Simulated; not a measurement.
# S2CuSc, PBEsol: a self-consistent calculation at fixed positions

Program: an electronic-structure code (development build), plane waves with its own PAW datasets. The cell is a crystal's, with a point defect. It was generated, and needn't be a real material.

## Input

Lengths are in Å, energies in eV and positions fractional. Keys for the starting density, mixing and convergence are left out.

```yaml
crystal:
  lattice:
    - [1.845238, 3.192135, 0.006236]
    - [-1.846721, 3.192992, 0.006305]
    - [-0.000112, 0.011827, 6.02796]
  atoms:
    - { symbol: S, position: [0.330384, 0.341687, 0.769273] }
    - { symbol: Cu, position: [0.678596, 0.652293, 0.256449] }
    - { symbol: S, position: [0.361837, 0.333883, 0.421033] }
    - { symbol: Sc, position: [0.990366, 0.021876, 0.977856] }
kpoints:
  mp_grid: { grid: [6, 6, 3], shift: [0.5, 0.5, 0.0] }
magnetization:
  spin_polarized: false
scf:
  occupations: { method: fermi_dirac }
  lower_state_search: "off"
hamiltonian:
  pseudopotentials: { kind: paw }
  xc: pbesol
basis:
  ecutwfc: 420
```

## Result

- Free energy: -10472.4332 eV per cell, -2618.1083 eV per atom (its zero depends on the PAW datasets)
- Energy extrapolated to zero smearing: -10472.4147 eV per cell
- Valence electrons: 42
- k-points at the start of the run: 54
- Spin: not polarised

Electrons near each atom are the smooth valence density's integral over a sphere (radii in Å: S 1.32, Cu 1.40, Sc 1.40). The spheres may overlap, only waves up to 11 Å⁻¹ are summed, and the values aren't ionic charges.

| Atom | Electrons |
|---|---|
| S 1 | 5.61 |
| Cu 2 | 18.83 |
| S 3 | 5.50 |
| Sc 4 | 9.71 |

Long-wave Fourier components of the smooth valence density, as the integral over the cell of the density times exp(-iG·r), in electrons:

| h k l | d, Å | Re | Im |
|---|---|---|---|
| 0 0 1 | 6.028 | 4.83 | -13.8 |
| 0 1 0 | 3.197 | -5.07 | 6.49 |
| 1 0 0 | 3.196 | -3.12 | 9.24 |
| 1 1 0 | 3.192 | -2.99 | -8.42 |
| 0 0 2 | 3.014 | -9.52 | 5.83 |
| 0 1 1 | 2.826 | 19.6 | 8.50 |
| 1 1 1 | 2.826 | -6.63 | 5.38 |
| 1 0 1 | 2.826 | 21.1 | 7.70 |
| 0 1 -1 | 2.822 | -5.67 | -8.05 |
| 1 0 -1 | 2.821 | -6.61 | -5.41 |
| 1 1 -1 | 2.817 | 19.9 | -8.56 |
| 1 1 2 | 2.196 | 10.3 | 10.2 |
| 0 1 2 | 2.195 | 12.3 | -10.0 |
| 1 0 2 | 2.195 | 10.0 | -10.0 |

This state isn't known to be the ground state.
